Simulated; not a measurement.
# P2Bi6, a composed functional: a self-consistent calculation at fixed positions

Program: an electronic-structure code (development build), plane waves with its own PAW datasets. The cell is a known structure type with other elements put in, at an estimated volume. It was generated, and needn't be a real material.

## Input

Lengths are in Å, energies in eV and positions fractional. Keys for the starting density, mixing and convergence are left out.

```yaml
crystal:
  lattice:
    - [2.786546, 4.826437, 0.0]
    - [-2.786546, 4.826437, 0.0]
    - [0.0, 0.0, 9.905832]
  atoms:
    - { symbol: P, position: [0.3333, 0.3334, 0.25] }
    - { symbol: P, position: [0.6666, 0.6667, 0.75] }
    - { symbol: Bi, position: [0.0, 0.0, 0.25] }
    - { symbol: Bi, position: [0.0, 0.0, 0.75] }
    - { symbol: Bi, position: [0.3333, 0.3334, 0.583] }
    - { symbol: Bi, position: [0.6666, 0.6667, 0.083] }
    - { symbol: Bi, position: [0.3333, 0.3334, 0.917] }
    - { symbol: Bi, position: [0.6667, 0.6667, 0.417] }
kpoints:
  mp_grid: { grid: [3, 3, 1], shift: [0, 0, 0] }
magnetization:
  spin_polarized: false
scf:
  occupations: { method: fermi_dirac }
hamiltonian:
  pseudopotentials: { kind: paw }
  xc: { preset: r2scan0, exx: 0.318 }
basis:
  ecutwfc: 500
```

## Result

The hybrid ran on the mesh above. Its free energy and density were then corrected to a 4×4×2 mesh, by adding the change that an r2SCAN run showed between the two meshes.

- Free energy: -75958.9409 eV per cell, -9494.8676 eV per atom (its zero depends on the PAW datasets)
- Valence electrons: 100
- k-points at the start of the run: 5
- Spin: not polarised

Electrons near each atom are the smooth valence density's integral over a sphere (radii in Å: P 1.39, Bi 1.40). The spheres may overlap, only waves up to 11 Å⁻¹ are summed, and the values aren't ionic charges.

| Atom | Electrons |
|---|---|
| P 1 | 3.94 |
| P 2 | 3.94 |
| Bi 3 | 12.61 |
| Bi 4 | 12.61 |
| Bi 5 | 12.61 |
| Bi 6 | 12.62 |
| Bi 7 | 12.62 |
| Bi 8 | 12.61 |

Long-wave Fourier components of the smooth valence density, as its integral over the cell times exp(-iG·r), in electrons:

| h k l | d, Å | Re | Im |
|---|---|---|---|
| 0 0 2 | 4.953 | -6.70 | 0.00 |
| 0 1 0 | 4.826 | -3.35 | 0.01 |
| 1 0 0 | 4.826 | -3.32 | 0.00 |
| 1 1 0 | 4.826 | -3.31 | 0.00 |
| 0 1 1 | 4.339 | 13.1 | 0.00 |
| 0 1 -1 | 4.339 | -13.1 | 0.00 |
| 1 0 1 | 4.339 | 13.1 | 0.00 |
| 1 0 -1 | 4.339 | -13.1 | 0.00 |
| 1 1 1 | 4.339 | -13.1 | 0.00 |
| 1 1 -1 | 4.339 | 13.1 | -0.01 |
| 0 1 2 | 3.457 | -24.7 | 0.00 |
| 0 1 -2 | 3.457 | -24.7 | 0.00 |
| 1 0 2 | 3.457 | -24.7 | 0.00 |
| 1 0 -2 | 3.457 | -24.8 | 0.00 |

This state isn't known to be the ground state.
